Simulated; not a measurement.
# HfSi2Se2, r2SCAN: a self-consistent calculation at fixed positions

Program: an electronic-structure code (development build), plane waves with its own PAW datasets. The cell is a crystal's, with a point defect. It was generated, and needn't be a real material.

## Input

Lengths are in Å, energies in eV and positions fractional. Keys for the starting density, mixing and convergence are left out.

```yaml
crystal:
  lattice:
    - [3.557132, 0.013234, 0.000387]
    - [0.013234, 3.514346, 0.052531]
    - [0.000888, 0.120402, 8.260283]
  atoms:
    - { symbol: Hf, position: [0.99704, 0.503573, 0.258054] }
    - { symbol: Si, position: [0.001644, 0.000171, 0.997304] }
    - { symbol: Si, position: [0.497966, 0.497784, 0.000908] }
    - { symbol: Se, position: [0.998316, 0.491089, 0.616711] }
    - { symbol: Se, position: [0.497622, 0.004928, 0.384264] }
kpoints:
  mp_grid: { grid: [5, 5, 2], shift: [0.0, 0.0, 0.0] }
magnetization:
  spin_polarized: false
scf:
  occupations: { method: fermi_dirac }
  lower_state_search: "off"
hamiltonian:
  pseudopotentials: { kind: paw }
  xc: r2scan
basis:
  ecutwfc: 500
```

## Result

- Free energy: -27968.0719 eV per cell, -5593.6144 eV per atom (its zero depends on the PAW datasets)
- Energy extrapolated to zero smearing: -27968.0115 eV per cell
- Valence electrons: 66
- k-points at the start of the run: 26
- Spin: not polarised

Electrons near each atom are the smooth valence density's integral over a sphere (radii in Å: Hf 1.40, Si 1.40, Se 1.40). The spheres may overlap, only waves up to 11 Å⁻¹ are summed, and the values aren't ionic charges.

| Atom | Electrons |
|---|---|
| Hf 1 | 24.06 |
| Si 2 | 3.42 |
| Si 3 | 3.42 |
| Se 4 | 14.69 |
| Se 5 | 15.20 |

Long-wave Fourier components of the smooth valence density, as its integral over the cell times exp(-iG·r), in electrons:

| h k l | d, Å | Re | Im |
|---|---|---|---|
| 0 0 1 | 8.258 | -16.9 | -24.2 |
| 0 0 2 | 4.129 | -13.7 | 1.92 |
| 1 0 0 | 3.557 | 19.1 | 0.26 |
| 0 1 0 | 3.513 | -19.0 | -0.63 |
| 0 1 1 | 3.268 | 1.42 | 3.81 |
| 1 0 1 | 3.267 | -0.67 | -3.04 |
| 1 0 -1 | 3.267 | -0.96 | 3.02 |
| 0 1 -1 | 3.199 | 0.21 | -2.36 |
| 0 0 3 | 2.752 | 15.9 | 15.9 |
| 0 1 2 | 2.716 | 15.9 | 18.1 |
| 1 0 2 | 2.695 | -15.8 | -18.7 |
| 1 0 -2 | 2.695 | -16.3 | 18.1 |
| 0 1 -2 | 2.638 | 16.0 | -18.6 |
| 1 1 0 | 2.509 | -33.3 | -0.40 |

This state isn't known to be the ground state.
